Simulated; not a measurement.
# Si4Te4, PBEsol: a self-consistent calculation at fixed positions

Program: an electronic-structure code (development build), plane waves with its own PAW datasets. The cell is a known structure type with other elements put in, then strained and with its atoms displaced. It was generated, and needn't be a real material.

## Input

Lengths are in Å, energies in eV and positions fractional. Keys for the starting density, mixing and convergence are left out.

```yaml
crystal:
  lattice:
    - [7.279257, 0.090139, 0.095612]
    - [0.04801, 3.934285, -0.012965]
    - [0.073931, -0.018822, 5.586332]
  atoms:
    - { symbol: Si, position: [0.068201, 0.234698, 0.824205] }
    - { symbol: Si, position: [0.415806, 0.755396, 0.331044] }
    - { symbol: Si, position: [0.57867, 0.26394, 0.6697] }
    - { symbol: Si, position: [0.93247, 0.762596, 0.168595] }
    - { symbol: Te, position: [0.174622, 0.252158, 0.378991] }
    - { symbol: Te, position: [0.335429, 0.754593, 0.879578] }
    - { symbol: Te, position: [0.665386, 0.257519, 0.122242] }
    - { symbol: Te, position: [0.832261, 0.730103, 0.628841] }
kpoints:
  mp_grid: { grid: [3, 5, 3], shift: [0.0, 0.5, 0.5] }
magnetization:
  spin_polarized: false
scf:
  occupations: { method: fermi_dirac, width: 0.0185 }
  lower_state_search: "off"
hamiltonian:
  pseudopotentials: { kind: paw }
  xc: pbesol
basis:
  ecutwfc: 420
```

## Result

- Free energy: -30089.6327 eV per cell, -3761.2041 eV per atom (its zero depends on the PAW datasets)
- Energy extrapolated to zero smearing: -30089.6320 eV per cell
- Valence electrons: 80
- k-points at the start of the run: 23
- Spin: not polarised

Electrons near each atom are the smooth valence density's integral over a sphere (radii in Å: Si 1.40, Te 1.40). The spheres may overlap, only waves up to 11 Å⁻¹ are summed, and the values aren't ionic charges.

| Atom | Electrons |
|---|---|
| Si 1 | 3.23 |
| Si 2 | 3.29 |
| Si 3 | 3.24 |
| Si 4 | 3.17 |
| Te 5 | 14.28 |
| Te 6 | 14.23 |
| Te 7 | 14.22 |
| Te 8 | 14.25 |

Long-wave Fourier components of the smooth valence density, as its integral over the cell times exp(-iG·r), in electrons:

| h k l | d, Å | Re | Im |
|---|---|---|---|
| 1 0 0 | 7.276 | -0.74 | -0.36 |
| 0 0 1 | 5.585 | 0.35 | 0.42 |
| 1 0 1 | 4.488 | -14.3 | 1.11 |
| 1 0 -1 | 4.375 | -12.4 | 0.01 |
| 0 1 0 | 3.933 | -1.56 | -0.07 |
| 2 0 0 | 3.638 | -18.5 | 0.61 |
| 1 1 0 | 3.496 | -0.43 | -1.48 |
| 1 -1 0 | 3.425 | -0.20 | -2.10 |
| 0 1 -1 | 3.227 | 24.3 | 0.91 |
| 0 1 1 | 3.205 | -22.4 | 0.13 |
| 2 0 1 | 3.086 | -18.9 | 0.52 |
| 2 0 -1 | 3.012 | 20.4 | -0.40 |
| 1 1 1 | 2.972 | 24.0 | -0.64 |
| 1 1 -1 | 2.955 | 21.6 | 0.84 |

This state isn't known to be the ground state.
